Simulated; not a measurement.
# P2ZrH2O6, PBEsol: a self-consistent calculation at fixed positions

Program: an electronic-structure code (development build), plane waves with its own PAW datasets. The cell is a slab in vacuum. It was generated, and needn't be a real material.

## Input

Lengths are in Å, energies in eV and positions fractional. Keys for the starting density, mixing and convergence are left out.

```yaml
crystal:
  lattice:
    - [5.478296, 0.0, 0.0]
    - [-0.012467, 5.30209, 0.0]
    - [0.0, 0.0, 15.01008]
  atoms:
    - { symbol: P, position: [0.284426, 0.547517, 0.125491] }
    - { symbol: P, position: [0.717888, 0.058452, 0.238027] }
    - { symbol: Zr, position: [0.021699, 0.037958, 0.029479] }
    - { symbol: H, position: [0.57243, 0.540228, 0.130418] }
    - { symbol: H, position: [0.454875, 0.043836, 0.230242] }
    - { symbol: O, position: [0.232201, 0.323059, 0.082717] }
    - { symbol: O, position: [0.21697, 0.792875, 0.085922] }
    - { symbol: O, position: [0.218362, 0.578641, 0.220903] }
    - { symbol: O, position: [0.794052, 0.285197, 0.273555] }
    - { symbol: O, position: [0.779721, 0.816402, 0.26397] }
    - { symbol: O, position: [0.795427, 0.037625, 0.13339] }
kpoints:
  mp_grid: { grid: [4, 4, 1], shift: [0.5, 0.0, 0.0] }
magnetization:
  spin_polarized: false
scf:
  occupations: { method: fermi_dirac }
  lower_state_search: "off"
hamiltonian:
  pseudopotentials: { kind: paw }
  xc: pbesol
basis:
  ecutwfc: 420
```

## Result

- Free energy: -9000.7682 eV per cell, -818.2517 eV per atom (its zero depends on the PAW datasets)
- Energy extrapolated to zero smearing: -9000.6604 eV per cell
- Valence electrons: 60
- k-points at the start of the run: 8
- Spin: not polarised

Electrons near each atom are the smooth valence density's integral over a sphere (radii in Å: P 1.39, Zr 1.40, H 0.66, O 0.95). The spheres may overlap, only waves up to 11 Å⁻¹ are summed, and the values aren't ionic charges.

| Atom | Electrons |
|---|---|
| P 1 | 10.02 |
| P 2 | 10.01 |
| Zr 3 | 10.40 |
| H 4 | 0.64 |
| H 5 | 0.72 |
| O 6 | 6.07 |
| O 7 | 6.01 |
| O 8 | 5.78 |
| O 9 | 5.93 |
| O 10 | 5.92 |
| O 11 | 5.77 |

Long-wave Fourier components of the smooth valence density, as its integral over the cell times exp(-iG·r), in electrons:

| h k l | d, Å | Re | Im |
|---|---|---|---|
| 0 0 1 | 15.010 | 29.3 | -40.3 |
| 0 0 2 | 7.505 | -7.43 | -24.7 |
| 1 0 0 | 5.478 | 12.8 | -1.27 |
| 0 1 0 | 5.302 | 8.96 | -0.90 |
| 1 0 1 | 5.146 | 14.2 | -15.7 |
| 1 0 -1 | 5.146 | 5.10 | -6.31 |
| 0 0 3 | 5.003 | -0.29 | -2.80 |
| 0 1 1 | 4.999 | 8.41 | -3.30 |
| 0 1 -1 | 4.999 | 7.07 | 1.15 |
| 1 0 2 | 4.425 | -4.70 | -18.4 |
| 1 0 -2 | 4.425 | 16.8 | -10.5 |
| 0 1 2 | 4.330 | 7.17 | -5.33 |
| 0 1 -2 | 4.330 | 5.56 | 0.07 |
| 1 -1 0 | 3.814 | 2.65 | 15.4 |

This state isn't known to be the ground state.
